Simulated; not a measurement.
# GeMnRh2, PBE: a self-consistent calculation at fixed positions

Program: an electronic-structure code (development build), plane waves with its own PAW datasets. The cell is a known structure type with other elements put in, at an estimated volume. It was generated, and needn't be a real material.

## Input

Lengths are in Å, energies in eV and positions fractional. Keys for the starting density, mixing and convergence are left out.

```yaml
crystal:
  lattice:
    - [0.0, 2.946601, 2.946601]
    - [2.946601, 0.0, 2.946601]
    - [2.946601, 2.946601, 0.0]
  atoms:
    - { symbol: Ge, position: [0.5, 0.5, 0.5] }
    - { symbol: Mn, position: [0.0, 0.0, 0.0] }
    - { symbol: Rh, position: [0.25, 0.25, 0.25] }
    - { symbol: Rh, position: [0.75, 0.75, 0.75] }
kpoints:
  mp_grid: { grid: [5, 5, 5], shift: [0.0, 0.0, 0.0] }
magnetization:
  spin_polarized: false
scf:
  occupations: { method: fermi_dirac, width: 0.0607 }
  lower_state_search: "off"
hamiltonian:
  pseudopotentials: { kind: paw }
  xc: pbe
basis:
  ecutwfc: 420
```

## Result

- Free energy: -20999.3892 eV per cell, -5249.8473 eV per atom (its zero depends on the PAW datasets)
- Energy extrapolated to zero smearing: -20999.3196 eV per cell
- Valence electrons: 63
- k-points at the start of the run: 10
- Spin: not polarised

Electrons near each atom are the smooth valence density's integral over a sphere (radii in Å: Ge 1.40, Mn 1.40, Rh 1.40). The spheres may overlap, only waves up to 11 Å⁻¹ are summed, and the values aren't ionic charges.

| Atom | Electrons |
|---|---|
| Ge 1 | 13.42 |
| Mn 2 | 14.96 |
| Rh 3 | 16.71 |
| Rh 4 | 16.71 |

Long-wave Fourier components of the smooth valence density, as its integral over the cell times exp(-iG·r), in electrons:

| h k l | d, Å | Re | Im |
|---|---|---|---|
| 0 0 1 | 3.402 | 0.90 | 0.00 |
| 0 1 0 | 3.402 | 0.90 | 0.00 |
| 1 0 0 | 3.402 | 0.90 | 0.00 |
| 1 1 1 | 3.402 | 0.90 | 0.00 |
| 0 1 1 | 2.947 | -1.26 | 0.00 |
| 1 0 1 | 2.947 | -1.26 | 0.00 |
| 1 1 0 | 2.947 | -1.26 | 0.00 |
| 0 1 -1 | 2.084 | 29.5 | 0.00 |
| 1 0 -1 | 2.084 | 29.5 | 0.00 |
| 1 1 2 | 2.084 | 29.5 | 0.00 |
| 1 2 1 | 2.084 | 29.5 | 0.00 |
| 1 -1 0 | 2.084 | 29.5 | 0.00 |
| 2 1 1 | 2.084 | 29.5 | 0.00 |
| 0 1 2 | 1.777 | -0.03 | 0.00 |

This state isn't known to be the ground state.
